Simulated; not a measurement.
# SeHg2Sb2, r2SCAN: a self-consistent calculation at fixed positions

Program: an electronic-structure code (development build), plane waves with its own PAW datasets. The cell is a slab in vacuum. It was generated, and needn't be a real material.

## Input

Lengths are in Å, energies in eV and positions fractional. Keys for the starting density, mixing and convergence are left out.

```yaml
crystal:
  lattice:
    - [4.58013, 0.0, 0.0]
    - [0.041788, 7.571461, 0.0]
    - [0.0, 0.0, 14.011779]
  atoms:
    - { symbol: Se, position: [0.236594, 0.996797, 0.143995] }
    - { symbol: Hg, position: [0.761541, 0.637693, 0.233657] }
    - { symbol: Hg, position: [0.733029, 0.364514, 0.044931] }
    - { symbol: Sb, position: [0.748618, 0.256894, 0.246949] }
    - { symbol: Sb, position: [0.73416, 0.740544, 0.048011] }
kpoints:
  mp_grid: { grid: [4, 3, 1], shift: [0.5, 0.5, 0.0] }
magnetization:
  spin_polarized: false
scf:
  occupations: { method: fermi_dirac }
  lower_state_search: "off"
hamiltonian:
  pseudopotentials: { kind: paw }
  xc: r2scan
basis:
  ecutwfc: 500
```

## Result

- Free energy: -46128.2023 eV per cell, -9225.6405 eV per atom (its zero depends on the PAW datasets)
- Energy extrapolated to zero smearing: -46128.1360 eV per cell
- Valence electrons: 86
- k-points at the start of the run: 6
- Spin: not polarised

Electrons near each atom are the smooth valence density's integral over a sphere (radii in Å: Se 1.40, Hg 1.40, Sb 1.40). The spheres may overlap, only waves up to 11 Å⁻¹ are summed, and the values aren't ionic charges.

| Atom | Electrons |
|---|---|
| Se 1 | 14.63 |
| Hg 2 | 18.54 |
| Hg 3 | 18.50 |
| Sb 4 | 12.84 |
| Sb 5 | 12.89 |

Long-wave Fourier components of the smooth valence density, as its integral over the cell times exp(-iG·r), in electrons:

| h k l | d, Å | Re | Im |
|---|---|---|---|
| 0 0 1 | 14.012 | 44.6 | -56.0 |
| 0 1 0 | 7.572 | -10.4 | 0.44 |
| 0 0 2 | 7.006 | -8.28 | -35.9 |
| 0 1 1 | 6.661 | -3.44 | 5.06 |
| 0 1 -1 | 6.661 | -5.01 | -3.18 |
| 0 1 2 | 5.142 | 0.50 | -5.99 |
| 0 1 -2 | 5.142 | -4.55 | 3.74 |
| 0 0 3 | 4.671 | 0.06 | 0.17 |
| 1 0 0 | 4.580 | -0.66 | 41.6 |
| 1 0 1 | 4.353 | 22.4 | 18.3 |
| 1 0 -1 | 4.353 | -26.1 | 20.6 |
| 0 1 3 | 3.975 | -15.7 | -11.1 |
| 0 1 -3 | 3.975 | -15.1 | 3.02 |
| 1 1 0 | 3.929 | 1.63 | -32.2 |

This state isn't known to be the ground state.
